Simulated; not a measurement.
# FePO4, a composed functional: a self-consistent calculation at fixed positions

Program: an electronic-structure code (development build), plane waves with its own PAW datasets. The cell is a known structure type with other elements put in, at an estimated volume. It was generated, and needn't be a real material.

## Input

Lengths are in Å, energies in eV and positions fractional. Keys for the starting density, mixing and convergence are left out.

```yaml
crystal:
  lattice:
    - [-2.42056, 2.42056, 3.293958]
    - [2.42056, -2.42056, 3.293958]
    - [2.42056, 2.42056, -3.293958]
  atoms:
    - { symbol: Fe, position: [0.0, 0.0, 0.0], spin: 4.0 }
    - { symbol: P, position: [0.25, 0.75, 0.5], spin: 0.0 }
    - { symbol: O, position: [0.368, 0.3899, 0.4979], spin: 0.0 }
    - { symbol: O, position: [0.6101, 0.108, 0.9781], spin: 0.0 }
    - { symbol: O, position: [0.892, 0.8701, 0.5021], spin: 0.0 }
    - { symbol: O, position: [0.1299, 0.632, 0.0219], spin: 0.0 }
kpoints:
  mp_grid: { grid: [3, 3, 3], shift: [0, 0, 0] }
magnetization:
  spin_polarized: true
scf:
  occupations: { method: cold, width: 0.1133 }
hamiltonian:
  pseudopotentials: { kind: paw }
  xc:
    exchange: hjs_pbesol
    correlation: pbesol
    exx: { coeff: 0.269, omega: 0.181 }
basis:
  ecutwfc: 420
```

## Result

The hybrid ran on the mesh above. Its free energy and density were then corrected to a 5×5×5 mesh, by adding the change that a PBEsol run showed between the two meshes.

- Free energy: -7450.7326 eV per cell, -1241.7888 eV per atom (its zero depends on the PAW datasets)
- Valence electrons: 45
- k-points at the start of the run: 6
- Spin: collinear
- Total spin moment of the cell: about 5.0 μB

Electrons near each atom are the smooth valence density's integral over a sphere (radii in Å: Fe 1.40, P 1.39, O 0.95). The spheres may overlap, only waves up to 11 Å⁻¹ are summed, and the values aren't ionic charges. The spin moments are the program's own, from other spheres that don't overlap.

| Atom | Electrons | Spin moment, μB |
|---|---|---|
| Fe 1 | 15.93 | 3.88 |
| P 2 | 5.57 | 0.01 |
| O 3 | 5.63 | 0.15 |
| O 4 | 5.63 | 0.15 |
| O 5 | 5.63 | 0.15 |
| O 6 | 5.63 | 0.15 |

Long-wave Fourier components of the smooth valence density, as its integral over the cell times exp(-iG·r), in electrons:

| h k l | d, Å | Re | Im |
|---|---|---|---|
| 1 0 -1 | 3.901 | 12.5 | 3.28 |
| 0 1 0 | 3.901 | 12.5 | 3.28 |
| 0 1 -1 | 3.901 | 12.5 | -3.28 |
| 1 0 0 | 3.901 | 12.5 | -3.28 |
| 1 -1 0 | 3.423 | 9.97 | 0.00 |
| 0 0 1 | 3.423 | 9.97 | 0.00 |
| 1 1 -1 | 3.294 | 8.68 | 0.00 |
| 1 -1 -1 | 2.421 | -4.31 | 0.00 |
| 1 -1 1 | 2.421 | -4.31 | 0.00 |
| 2 0 -1 | 2.374 | 10.4 | -14.6 |
| 0 2 -1 | 2.374 | 10.4 | -14.6 |
| 1 1 0 | 2.374 | 10.4 | 14.6 |
| 1 1 -2 | 2.374 | 10.4 | 14.6 |
| 0 1 1 | 2.057 | 9.82 | 0.52 |

This state isn't known to be the ground state.
